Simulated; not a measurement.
# EuAs2Ag2, a composed functional: a self-consistent calculation at fixed positions

Program: an electronic-structure code (development build), plane waves with its own PAW datasets. The cell is a crystal's, with a point defect. It was generated, and needn't be a real material.

## Input

Lengths are in Å, energies in eV and positions fractional. Keys for the starting density, mixing and convergence are left out.

```yaml
crystal:
  lattice:
    - [2.242093, 3.936023, -0.0017]
    - [-2.278882, 3.957263, 0.000302]
    - [-0.003595, -0.001449, 8.290539]
  atoms:
    - { symbol: Eu, position: [0.037475, 0.983697, 0.022035] }
    - { symbol: As, position: [0.39332, 0.330409, 0.253417] }
    - { symbol: As, position: [0.674191, 0.662906, 0.750735] }
    - { symbol: Ag, position: [0.302022, 0.384462, 0.800467] }
    - { symbol: Ag, position: [0.630655, 0.679331, 0.280765] }
kpoints:
  mp_grid: { grid: [5, 5, 2], shift: [0.5, 0.0, 0.5] }
magnetization:
  spin_polarized: false
scf:
  occupations: { method: fermi_dirac }
  lower_state_search: standard
hamiltonian:
  pseudopotentials: { kind: paw }
  xc: { exchange: r2scan, correlation: pbe }
basis:
  ecutwfc: 500
```

## Result

- Free energy: -33707.5514 eV per cell, -6741.5103 eV per atom (its zero depends on the PAW datasets)
- Energy extrapolated to zero smearing: -33707.4707 eV per cell
- Valence electrons: 85
- k-points at the start of the run: 25
- Spin: not polarised

Electrons near each atom are the smooth valence density's integral over a sphere (radii in Å: Eu 1.40, As 1.40, Ag 1.40). The spheres may overlap, only waves up to 11 Å⁻¹ are summed, and the values aren't ionic charges.

| Atom | Electrons |
|---|---|
| Eu 1 | 14.53 |
| As 2 | 14.12 |
| As 3 | 13.95 |
| Ag 4 | 18.11 |
| Ag 5 | 18.11 |

Long-wave Fourier components of the smooth valence density, as its integral over the cell times exp(-iG·r), in electrons:

| h k l | d, Å | Re | Im |
|---|---|---|---|
| 0 0 1 | 8.290 | 17.1 | -2.66 |
| 0 0 2 | 4.145 | -38.5 | 12.0 |
| 1 1 0 | 3.946 | -7.64 | -0.07 |
| 0 1 0 | 3.939 | -17.6 | 4.45 |
| 1 0 0 | 3.907 | -18.0 | -2.82 |
| 1 1 -1 | 3.564 | 14.7 | 10.4 |
| 1 1 1 | 3.563 | 5.13 | -0.73 |
| 0 1 1 | 3.558 | 10.7 | -9.91 |
| 0 1 -1 | 3.557 | 6.42 | 1.98 |
| 1 0 -1 | 3.536 | 5.40 | -15.7 |
| 1 0 1 | 3.533 | 16.4 | -1.13 |
| 1 1 -2 | 2.859 | 26.3 | 6.15 |
| 1 1 2 | 2.858 | 20.3 | -8.02 |
| 0 1 2 | 2.856 | 31.8 | -12.7 |

This state isn't known to be the ground state.
